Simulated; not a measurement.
# SCFH, r2SCAN: a self-consistent calculation at fixed positions

Program: an electronic-structure code (development build), plane waves with its own PAW datasets. The system is an isolated atom, molecule or cluster in a periodic box.

## Input

Lengths are in Å, energies in eV and positions fractional. Keys for the starting density, mixing and convergence are left out.

```yaml
crystal:
  lattice:
    - [8.67016, 0.0, 0.0]
    - [0.0, 9.40841, 0.0]
    - [0.0, 0.0, 9.804797]
  atoms:
    - { symbol: S, position: [0.496436306, 0.498159546, 0.38976163] }
    - { symbol: C, position: [0.49962815, 0.490566805, 0.54432602] }
    - { symbol: F, position: [0.559231478, 0.593817271, 0.61023837] }
    - { symbol: H, position: [0.440768522, 0.406182729, 0.602781421] }
kpoints:
  mp_grid: { grid: [1, 1, 1], shift: [0.0, 0.0, 0.0] }
magnetization:
  spin_polarized: false
scf:
  occupations: { method: gaussian, width: 0.0633 }
  lower_state_search: "off"
hamiltonian:
  pseudopotentials: { kind: paw }
  xc: r2scan
basis:
  ecutwfc: 500
```

## Result

- Free energy: -1981.1344 eV per cell, -495.2836 eV per atom (its zero depends on the PAW datasets)
- Energy extrapolated to zero smearing: -1981.1344 eV per cell
- Valence electrons: 18
- k-points at the start of the run: 1
- Spin: not polarised

Electrons near each atom are the smooth valence density's integral over a sphere (radii in Å: S 1.32, C 1.06, F 0.96, H 0.66). The spheres may overlap, only waves up to 11 Å⁻¹ are summed, and the values aren't ionic charges.

| Atom | Electrons |
|---|---|
| S 1 | 5.87 |
| C 2 | 5.17 |
| F 3 | 6.93 |
| H 4 | 0.86 |

Long-wave Fourier components of the smooth valence density, as its integral over the cell times exp(-iG·r), in electrons:

| h k l | d, Å | Re | Im |
|---|---|---|---|
| 0 0 1 | 9.805 | -13.9 | 2.27 |
| 0 1 0 | 9.408 | -15.6 | 3.05 |
| 1 0 0 | 8.670 | -16.3 | 2.04 |
| 0 1 1 | 6.789 | 10.0 | -3.84 |
| 0 1 -1 | 6.789 | 14.2 | -0.62 |
| 1 0 1 | 6.495 | 11.2 | -3.60 |
| 1 0 -1 | 6.495 | 14.1 | 0.56 |
| 1 1 0 | 6.376 | 12.6 | -4.36 |
| 1 -1 0 | 6.376 | 15.8 | 1.11 |
| 1 1 1 | 5.345 | -6.79 | 3.79 |
| 1 1 -1 | 5.345 | -12.9 | 2.62 |
| 1 -1 1 | 5.345 | -12.9 | 1.57 |
| 1 -1 -1 | 5.345 | -11.5 | -3.16 |
| 0 0 2 | 4.902 | 4.89 | -4.14 |

This state isn't known to be the ground state.
